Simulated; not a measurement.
# Ca6Rh7Pt2, r2SCAN: a self-consistent calculation at fixed positions

Program: an electronic-structure code (development build), plane waves with its own PAW datasets. The cell is a crystal's, with a point defect. It was generated, and needn't be a real material.

## Input

Lengths are in Å, energies in eV and positions fractional. Keys for the starting density, mixing and convergence are left out.

```yaml
crystal:
  lattice:
    - [0.091289, 4.083442, -0.0169]
    - [6.394771, -1.899136, 0.021873]
    - [0.752638, 0.062893, -11.299992]
  atoms:
    - { symbol: Ca, position: [0.640958, 0.281628, 0.994596] }
    - { symbol: Rh, position: [0.376097, 0.720903, 0.002735] }
    - { symbol: Ca, position: [0.462371, 0.931895, 0.698788] }
    - { symbol: Ca, position: [0.537107, 0.071697, 0.29689] }
    - { symbol: Ca, position: [0.207247, 0.390509, 0.705971] }
    - { symbol: Ca, position: [0.808592, 0.607401, 0.290128] }
    - { symbol: Pt, position: [0.838867, 0.658688, 0.6128] }
    - { symbol: Pt, position: [0.162734, 0.340297, 0.385482] }
    - { symbol: Rh, position: [0.811189, 0.645021, 0.821079] }
    - { symbol: Rh, position: [0.184768, 0.364055, 0.17593] }
    - { symbol: Rh, position: [0.019534, 0.022763, 0.88379] }
    - { symbol: Rh, position: [0.993378, 0.979341, 0.124445] }
    - { symbol: Rh, position: [0.659879, 0.326838, 0.522354] }
    - { symbol: Ca, position: [0.340754, 0.688682, 0.477971] }
    - { symbol: Rh, position: [0.994054, 0.998509, 0.499241] }
kpoints:
  mp_grid: { grid: [5, 3, 2], shift: [0.5, 0.0, 0.0] }
magnetization:
  spin_polarized: false
scf:
  occupations: { method: fermi_dirac }
  lower_state_search: "off"
hamiltonian:
  pseudopotentials: { kind: paw }
  xc: r2scan
basis:
  ecutwfc: 500
```

## Result

- Free energy: -80910.0403 eV per cell, -5394.0027 eV per atom (its zero depends on the PAW datasets)
- Energy extrapolated to zero smearing: -80909.7722 eV per cell
- Valence electrons: 215
- k-points at the start of the run: 16
- Spin: not polarised

Electrons near each atom are the smooth valence density's integral over a sphere (radii in Å: Ca 1.40, Rh 1.40, Pt 1.40). The spheres may overlap, only waves up to 11 Å⁻¹ are summed, and the values aren't ionic charges.

| Atom | Electrons |
|---|---|
| Ca 1 | 8.49 |
| Rh 2 | 15.82 |
| Ca 3 | 8.60 |
| Ca 4 | 8.63 |
| Ca 5 | 8.63 |
| Ca 6 | 8.64 |
| Pt 7 | 17.58 |
| Pt 8 | 17.50 |
| Rh 9 | 16.37 |
| Rh 10 | 16.39 |
| Rh 11 | 16.17 |
| Rh 12 | 16.15 |
| Rh 13 | 16.48 |
| Ca 14 | 9.09 |
| Rh 15 | 16.44 |

Long-wave Fourier components of the smooth valence density, as its integral over the cell times exp(-iG·r), in electrons:

| h k l | d, Å | Re | Im |
|---|---|---|---|
| 0 0 1 | 11.301 | -14.7 | 0.19 |
| 0 1 0 | 6.422 | -3.66 | 1.20 |
| 0 1 1 | 5.744 | -13.0 | 11.4 |
| 0 0 2 | 5.651 | 20.5 | -2.81 |
| 0 1 -1 | 5.436 | 43.1 | 12.3 |
| 0 1 2 | 4.384 | 15.3 | 2.62 |
| 0 1 -2 | 4.114 | 4.58 | -0.52 |
| 1 0 0 | 3.939 | 29.5 | 0.63 |
| 1 -1 0 | 3.841 | 31.4 | -0.77 |
| 0 0 3 | 3.767 | -18.0 | 3.88 |
| 1 0 1 | 3.752 | -21.8 | -11.7 |
| 1 0 -1 | 3.688 | 20.6 | -7.94 |
| 1 -1 -1 | 3.649 | -18.3 | 9.68 |
| 1 -1 1 | 3.624 | 25.6 | 10.5 |

This state isn't known to be the ground state.
